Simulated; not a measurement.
# Si2C3Er, PBE +U: a self-consistent calculation at fixed positions

Program: an electronic-structure code (development build), plane waves with its own PAW datasets. The cell is a known structure type with other elements put in, at an estimated volume. It was generated, and needn't be a real material.

## Input

Lengths are in Å, energies in eV and positions fractional. Keys for the starting density, mixing and convergence are left out.

```yaml
crystal:
  lattice:
    - [5.292499, 0.0, 0.0]
    - [2.64625, -4.588496, 0.0]
    - [0.063541, 0.0, -3.033544]
  atoms:
    - { symbol: Si, position: [0.333, 0.334, 0.0] }
    - { symbol: Si, position: [0.667, 0.666, 0.0] }
    - { symbol: C, position: [0.5, 0.5, 0.5] }
    - { symbol: C, position: [0.0, 0.5, 0.5] }
    - { symbol: C, position: [0.5, 0.0, 0.5] }
    - { symbol: Er, position: [0.0, 0.0, 0.0] }
kpoints:
  mp_grid: { grid: [4, 4, 6], shift: [0.0, 0.0, 0.0] }
magnetization:
  spin_polarized: false
scf:
  occupations: { method: fermi_dirac }
hamiltonian:
  pseudopotentials: { kind: paw }
  xc: pbe
  hubbard:
    projectors: all-electron-ortho-atomic
    sites: [{ species: Er, l: f, u_eff: 3.51 }]
basis:
  ecutwfc: 420
```

## Result

- Free energy: -14102.0882 eV per cell, -2350.3480 eV per atom (its zero depends on the PAW datasets)
- Energy extrapolated to zero smearing: -14102.0273 eV per cell
- Valence electrons: 42
- k-points at the start of the run: 34
- Spin: not polarised

Electrons near each atom are the smooth valence density's integral over a sphere (radii in Å: Si 1.40, C 1.06, Er 1.40). The spheres may overlap, only waves up to 11 Å⁻¹ are summed, and the values aren't ionic charges.

| Atom | Electrons |
|---|---|
| Si 1 | 3.77 |
| Si 2 | 3.77 |
| C 3 | 3.63 |
| C 4 | 3.63 |
| C 5 | 3.62 |
| Er 6 | 20.10 |

Eigenvalues of the Hubbard occupation matrices (for one spin):

- Er 6 4f: 0.01 0.98 0.98 0.99 0.99 0.99 0.99

Long-wave Fourier components of the smooth valence density, as its integral over the cell times exp(-iG·r), in electrons:

| h k l | d, Å | Re | Im |
|---|---|---|---|
| 0 1 0 | 4.588 | 12.4 | 0.00 |
| 1 1 0 | 4.584 | 12.5 | 0.00 |
| 1 0 0 | 4.584 | 12.5 | 0.00 |
| 0 0 1 | 3.034 | 9.67 | 0.00 |
| 1 2 0 | 2.648 | 12.6 | 0.00 |
| 1 -1 0 | 2.648 | 12.6 | 0.00 |
| 2 1 0 | 2.646 | 12.6 | 0.00 |
| 1 0 1 | 2.551 | 14.4 | 0.00 |
| 1 1 1 | 2.551 | 14.4 | 0.00 |
| 0 1 1 | 2.530 | 14.3 | 0.00 |
| 0 1 -1 | 2.530 | 14.3 | 0.00 |
| 1 0 -1 | 2.509 | 14.2 | 0.00 |
| 1 1 -1 | 2.509 | 14.2 | 0.00 |
| 0 2 0 | 2.294 | 16.4 | 0.00 |

This state isn't known to be the ground state.
